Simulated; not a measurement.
# In2Te2S, a composed functional: a self-consistent calculation at fixed positions

Program: an electronic-structure code (development build), plane waves with its own PAW datasets. The cell is a known structure type with other elements put in, at an estimated volume, with no exact symmetry. It was generated, and needn't be a real material.

## Input

Lengths are in Å, energies in eV and positions fractional. Keys for the starting density, mixing and convergence are left out.

```yaml
crystal:
  lattice:
    - [4.16319555, -0.02140461, 0.0068434]
    - [-2.10013432, 3.6171406, -0.01803588]
    - [-2.07179636, 1.17343923, 9.68427635]
  atoms:
    - { symbol: In, position: [0.126156, 0.907299, 0.32163] }
    - { symbol: In, position: [0.878963, 0.108678, 0.676974] }
    - { symbol: Te, position: [0.708449, 0.274719, 0.157905] }
    - { symbol: Te, position: [0.294966, 0.683672, 0.835732] }
    - { symbol: S, position: [0.506101, 0.492525, 0.503983] }
kpoints:
  mp_grid: { grid: [4, 4, 1], shift: [0, 0, 0] }
magnetization:
  spin_polarized: false
scf:
  occupations: { method: fermi_dirac }
hamiltonian:
  pseudopotentials: { kind: paw }
  xc: { exchange: pbe, correlation: pbe, exx: { coeff: 0.319 } }
basis:
  ecutwfc: 420
```

## Result

The hybrid ran on the mesh above. Its free energy and density were then corrected to a 5×5×2 mesh, by adding the change that a PBE run showed between the two meshes.

- Free energy: -26077.2747 eV per cell, -5215.4549 eV per atom (its zero depends on the PAW datasets)
- Valence electrons: 64
- k-points at the start of the run: 10
- Spin: not polarised

Electrons near each atom are the smooth valence density's integral over a sphere (radii in Å: In 1.40, Te 1.40, S 1.32). The spheres may overlap, only waves up to 11 Å⁻¹ are summed, and the values aren't ionic charges.

| Atom | Electrons |
|---|---|
| In 1 | 11.25 |
| In 2 | 11.29 |
| Te 3 | 14.11 |
| Te 4 | 14.14 |
| S 5 | 5.21 |

Long-wave Fourier components of the smooth valence density, as its integral over the cell times exp(-iG·r), in electrons:

| h k l | d, Å | Re | Im |
|---|---|---|---|
| 0 0 1 | 9.692 | -0.21 | 0.40 |
| 0 0 2 | 4.846 | -19.3 | -0.79 |
| 1 -1 -1 | 3.591 | 10.6 | 0.62 |
| 0 1 0 | 3.582 | 4.34 | -1.64 |
| 1 0 0 | 3.562 | 3.01 | -0.01 |
| 1 -1 0 | 3.520 | -11.8 | 2.35 |
| 0 1 1 | 3.494 | -13.9 | -3.12 |
| 1 0 -1 | 3.486 | -11.7 | 0.46 |
| 0 1 -1 | 3.241 | 2.20 | 2.50 |
| 1 -1 -2 | 3.233 | 5.78 | -3.56 |
| 0 0 3 | 3.231 | -7.11 | -0.75 |
| 1 0 1 | 3.217 | 1.53 | 0.10 |
| 1 -1 1 | 3.084 | -34.5 | 1.82 |
| 1 0 -2 | 3.056 | -32.0 | 1.07 |

This state isn't known to be the ground state.
